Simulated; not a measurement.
# CuO, PBE +U: a self-consistent calculation at fixed positions

Program: an electronic-structure code (development build), plane waves with its own PAW datasets. The cell is a known structure type with other elements put in, at an estimated volume. It was generated, and needn't be a real material.

## Input

Lengths are in Å, energies in eV and positions fractional. Keys for the starting density, mixing and convergence are left out.

```yaml
crystal:
  lattice:
    - [0.0, 2.12838141, 2.12838141]
    - [2.12838141, 0.0, 2.12838141]
    - [2.12838141, 2.12838141, 0.0]
  atoms:
    - { symbol: Cu, position: [0.0, 0.0, 0.0], spin: 1.0 }
    - { symbol: O, position: [0.5, 0.5, 0.5] }
kpoints:
  mp_grid: { grid: [7, 7, 7], shift: [0.0, 0.0, 0.0] }
magnetization:
  spin_polarized: true
scf:
  occupations: { method: fermi_dirac }
hamiltonian:
  pseudopotentials: { kind: paw }
  xc: pbe
  hubbard:
    projectors: all-electron-ortho-atomic
    sites: [{ species: Cu, l: d, u_eff: 1.71 }]
basis:
  ecutwfc: 420
```

## Result

- Free energy: -7190.5413 eV per cell, -3595.2707 eV per atom (its zero depends on the PAW datasets)
- Energy extrapolated to zero smearing: -7190.5225 eV per cell
- Valence electrons: 25
- k-points at the start of the run: 20
- Spin: collinear
- Total spin moment of the cell: about 0.6 μB

Electrons near each atom are the smooth valence density's integral over a sphere (radii in Å: Cu 1.40, O 0.95). The spheres may overlap, only waves up to 11 Å⁻¹ are summed, and the values aren't ionic charges. The spin moments are the program's own, from other spheres that don't overlap.

| Atom | Electrons | Spin moment, μB |
|---|---|---|
| Cu 1 | 18.55 | 0.34 |
| O 2 | 5.59 | 0.21 |

Eigenvalues of the Hubbard occupation matrices (spin up; spin down):

- Cu 1 3d: 0.95 0.95 1.00 1.00 1.00; 0.80 0.80 1.00 1.00 1.00

Long-wave Fourier components of the smooth valence density, as its integral over the cell times exp(-iG·r), in electrons:

| h k l | d, Å | Re | Im |
|---|---|---|---|
| 0 0 1 | 2.458 | 9.33 | 0.00 |
| 0 1 0 | 2.458 | 9.33 | 0.00 |
| 1 0 0 | 2.458 | 9.33 | 0.00 |
| 1 1 1 | 2.458 | 9.33 | 0.00 |
| 0 1 1 | 2.128 | 15.2 | 0.00 |
| 1 0 1 | 2.128 | 15.2 | 0.00 |
| 1 1 0 | 2.128 | 15.2 | 0.00 |
| 0 1 -1 | 1.505 | 10.5 | 0.00 |
| 1 0 -1 | 1.505 | 10.5 | 0.00 |
| 1 1 2 | 1.505 | 10.5 | 0.00 |
| 1 2 1 | 1.505 | 10.5 | 0.00 |
| 1 -1 0 | 1.505 | 10.5 | 0.00 |
| 2 1 1 | 1.505 | 10.5 | 0.00 |
| 0 1 2 | 1.284 | 5.82 | 0.00 |

This state isn't known to be the ground state.
